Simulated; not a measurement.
# Be4O4H2I2, PBE with spin-orbit coupling: a self-consistent calculation at fixed positions

Program: an electronic-structure code (development build), plane waves with its own PAW datasets. The cell is a known structure type with other elements put in, then strained and with its atoms displaced. It was generated, and needn't be a real material.

## Input

Lengths are in Å, energies in eV and positions fractional. Keys for the starting density, mixing and convergence are left out.

```yaml
crystal:
  lattice:
    - [-0.033004, 3.465699, 0.039251]
    - [5.857232, -1.788069, 0.010421]
    - [2.838935, -0.113125, -7.585783]
  atoms:
    - { symbol: Be, position: [0.646512, 0.302482, 0.458128] }
    - { symbol: Be, position: [0.343135, 0.698137, 0.537272] }
    - { symbol: Be, position: [0.666189, 0.327674, 0.858647] }
    - { symbol: Be, position: [0.334133, 0.66899, 0.140538] }
    - { symbol: O, position: [0.739178, 0.494766, 0.61122] }
    - { symbol: O, position: [0.254938, 0.502819, 0.387737] }
    - { symbol: O, position: [0.736781, 0.477134, 0.173207] }
    - { symbol: O, position: [0.262228, 0.52546, 0.824024] }
    - { symbol: H, position: [0.685681, 0.378959, 0.111342] }
    - { symbol: H, position: [0.30865, 0.615961, 0.887096] }
    - { symbol: I, position: [0.488266, 0.981505, 0.769505] }
    - { symbol: I, position: [0.50933, 0.023449, 0.231053] }
kpoints:
  mp_grid: { grid: [6, 4, 3], shift: [0.0, 0.0, 0.5] }
magnetization:
  noncollinear: true
  spin_orbit: true
scf:
  occupations: { method: cold, width: 0.0181 }
hamiltonian:
  pseudopotentials: { kind: paw_fr }
  xc: pbe
basis:
  ecutwfc: 420
```

## Result

- Free energy: -17700.1194 eV per cell, -1475.0099 eV per atom (its zero depends on the PAW datasets)
- Energy extrapolated to zero smearing: -17700.1194 eV per cell
- Valence electrons: 68
- k-points at the start of the run: 38
- Spin: spinor wavefunctions, with every site's spin moment under 0.01 μB

Electrons near each atom are the smooth valence density's integral over a sphere (radii in Å: Be 1.31, O 0.95, H 0.66, I 1.40). The spheres may overlap, only waves up to 11 Å⁻¹ are summed, and the values aren't ionic charges.

| Atom | Electrons |
|---|---|
| Be 1 | 1.64 |
| Be 2 | 1.63 |
| Be 3 | 1.81 |
| Be 4 | 1.79 |
| O 5 | 5.60 |
| O 6 | 5.61 |
| O 7 | 5.89 |
| O 8 | 5.92 |
| H 9 | 1.38 |
| H 10 | 1.47 |
| I 11 | 15.25 |
| I 12 | 15.25 |

Long-wave Fourier components of the smooth valence density, as its integral over the cell times exp(-iG·r), in electrons:

| h k l | d, Å | Re | Im |
|---|---|---|---|
| 0 0 1 | 7.599 | 0.35 | -0.01 |
| 0 1 0 | 5.481 | 2.69 | -0.47 |
| 0 1 1 | 5.421 | 1.70 | 0.08 |
| 0 1 -1 | 3.858 | 9.78 | -0.02 |
| 0 0 2 | 3.799 | -26.5 | 0.05 |
| 0 1 2 | 3.796 | -20.7 | 0.47 |
| 1 -1 0 | 3.313 | -23.8 | -0.52 |
| 1 0 0 | 3.294 | -24.5 | -0.20 |
| 1 -1 -1 | 3.188 | 0.55 | -0.03 |
| 1 0 1 | 3.117 | 1.01 | 0.00 |
| 1 0 -1 | 2.936 | -6.14 | 0.09 |
| 0 2 1 | 2.920 | -3.03 | -0.07 |
| 1 -1 1 | 2.905 | -6.53 | -0.16 |
| 0 2 0 | 2.740 | 34.0 | -0.58 |

This state isn't known to be the ground state.
